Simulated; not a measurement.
# S2ErRb, a composed functional: a self-consistent calculation at fixed positions

Program: an electronic-structure code (development build), plane waves with its own PAW datasets. The cell is a slab in vacuum. It was generated, and needn't be a real material.

## Input

Lengths are in Å, energies in eV and positions fractional. Keys for the starting density, mixing and convergence are left out.

```yaml
crystal:
  lattice:
    - [4.056351, 0.0, 0.0]
    - [-1.970422, 7.75844, 0.0]
    - [0.0, 0.0, 19.37585644]
  atoms:
    - { symbol: S, position: [0.649927, 0.624875, 0.56130971] }
    - { symbol: S, position: [0.929984, 0.274166, 0.47670938] }
    - { symbol: Er, position: [0.636478, 0.518345, 0.43869029] }
    - { symbol: Rb, position: [0.258315, 0.973903, 0.52950171] }
kpoints:
  mp_grid: { grid: [5, 3, 1], shift: [0.0, 0.5, 0.0] }
magnetization:
  spin_polarized: false
scf:
  occupations: { method: fermi_dirac, width: 0.0184 }
hamiltonian:
  pseudopotentials: { kind: paw }
  xc: { exchange: r2scan, correlation: pbe }
efield:
  axis: 3
  dipole_correction: true
  amplitude: 0.095
basis:
  ecutwfc: 500
```

## Result

- Free energy: -17186.5910 eV per cell, -4296.6478 eV per atom (its zero depends on the PAW datasets)
- Energy extrapolated to zero smearing: -17186.5779 eV per cell
- Valence electrons: 43
- k-points at the start of the run: 8
- Spin: not polarised

Electrons near each atom are the smooth valence density's integral over a sphere (radii in Å: S 1.32, Er 1.40, Rb 1.40). The spheres may overlap, only waves up to 11 Å⁻¹ are summed, and the values aren't ionic charges.

| Atom | Electrons |
|---|---|
| S 1 | 5.17 |
| S 2 | 5.24 |
| Er 3 | 19.96 |
| Rb 4 | 7.48 |

Long-wave Fourier components of the smooth valence density, as the integral over the cell of the density times exp(-iG·r), in electrons:

| h k l | d, Å | Re | Im |
|---|---|---|---|
| 0 0 1 | 19.376 | -40.1 | -5.05 |
| 0 0 2 | 9.688 | 32.2 | 9.12 |
| 0 1 0 | 7.758 | -17.2 | 1.79 |
| 0 1 1 | 7.202 | 13.7 | 5.88 |
| 0 1 -1 | 7.202 | 17.3 | -8.71 |
| 0 0 3 | 6.459 | -21.2 | -11.5 |
| 0 1 2 | 6.056 | -7.47 | -12.9 |
| 0 1 -2 | 6.056 | -13.8 | 13.7 |
| 0 1 3 | 4.964 | 0.13 | 18.1 |
| 0 1 -3 | 4.964 | 7.77 | -16.2 |
| 0 0 4 | 4.844 | 9.47 | 11.9 |
| 0 1 4 | 4.109 | 6.81 | -20.5 |
| 0 1 -4 | 4.109 | -0.84 | 16.1 |
| 1 0 0 | 3.932 | -9.94 | 12.0 |

This state isn't known to be the ground state. Spin polarisation was switched off, and a magnetic state may lie much lower.
